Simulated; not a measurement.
# Tl3Se3As, r2SCAN: a self-consistent calculation at fixed positions

Program: an electronic-structure code (development build), plane waves with its own PAW datasets. The cell is strained, with displaced atoms. It was generated, and needn't be a real material.

## Input

Lengths are in Å, energies in eV and positions fractional. Keys for the starting density, mixing and convergence are left out.

```yaml
crystal:
  lattice:
    - [4.965931, 2.820834, 2.39262]
    - [-5.03266, 2.90997, 2.424481]
    - [0.04383, -5.738091, 2.417318]
  atoms:
    - { symbol: Tl, position: [0.246075, 0.237843, 0.599251] }
    - { symbol: Tl, position: [0.611001, 0.249894, 0.240435] }
    - { symbol: Tl, position: [0.188027, 0.558337, 0.202436] }
    - { symbol: Se, position: [0.671899, 0.670697, 0.001346] }
    - { symbol: Se, position: [0.028114, 0.663689, 0.637253] }
    - { symbol: Se, position: [0.608605, 0.003132, 0.608547] }
    - { symbol: As, position: [0.771388, 0.793641, 0.769479] }
kpoints:
  mp_grid: { grid: [3, 3, 3], shift: [0.0, 0.5, 0.5] }
magnetization:
  spin_polarized: false
scf:
  occupations: { method: fermi_dirac }
  lower_state_search: "off"
hamiltonian:
  pseudopotentials: { kind: paw }
  xc: r2scan
basis:
  ecutwfc: 500
```

## Result

- Free energy: -55673.9700 eV per cell, -7953.4243 eV per atom (its zero depends on the PAW datasets)
- Energy extrapolated to zero smearing: -55673.9511 eV per cell
- Valence electrons: 102
- k-points at the start of the run: 14
- Spin: not polarised

Electrons near each atom are the smooth valence density's integral over a sphere (radii in Å: Tl 1.40, Se 1.40, As 1.40). The spheres may overlap, only waves up to 11 Å⁻¹ are summed, and the values aren't ionic charges.

| Atom | Electrons |
|---|---|
| Tl 1 | 11.19 |
| Tl 2 | 11.19 |
| Tl 3 | 11.19 |
| Se 4 | 15.46 |
| Se 5 | 15.12 |
| Se 6 | 15.18 |
| As 7 | 14.97 |

Long-wave Fourier components of the smooth valence density, as the integral over the cell of the density times exp(-iG·r), in electrons:

| h k l | d, Å | Re | Im |
|---|---|---|---|
| 0 1 0 | 5.578 | -5.34 | 19.5 |
| 0 0 1 | 5.543 | -9.18 | 18.1 |
| 1 0 0 | 5.512 | -5.70 | 18.3 |
| 0 1 -1 | 5.013 | 5.88 | -1.43 |
| 1 -1 0 | 4.999 | 3.01 | -1.13 |
| 1 0 -1 | 4.937 | 6.15 | 4.76 |
| 1 -1 1 | 3.724 | 18.0 | 16.4 |
| 1 -1 -1 | 3.700 | 17.2 | -12.3 |
| 1 1 -1 | 3.694 | 12.4 | 9.62 |
| 0 1 1 | 3.341 | -31.0 | 24.5 |
| 1 0 1 | 3.335 | -16.3 | 19.2 |
| 1 1 0 | 3.332 | -32.1 | 25.6 |
| 0 2 -1 | 2.997 | -3.99 | 4.83 |
| 1 -2 0 | 2.996 | -0.90 | -2.27 |

This state isn't known to be the ground state.
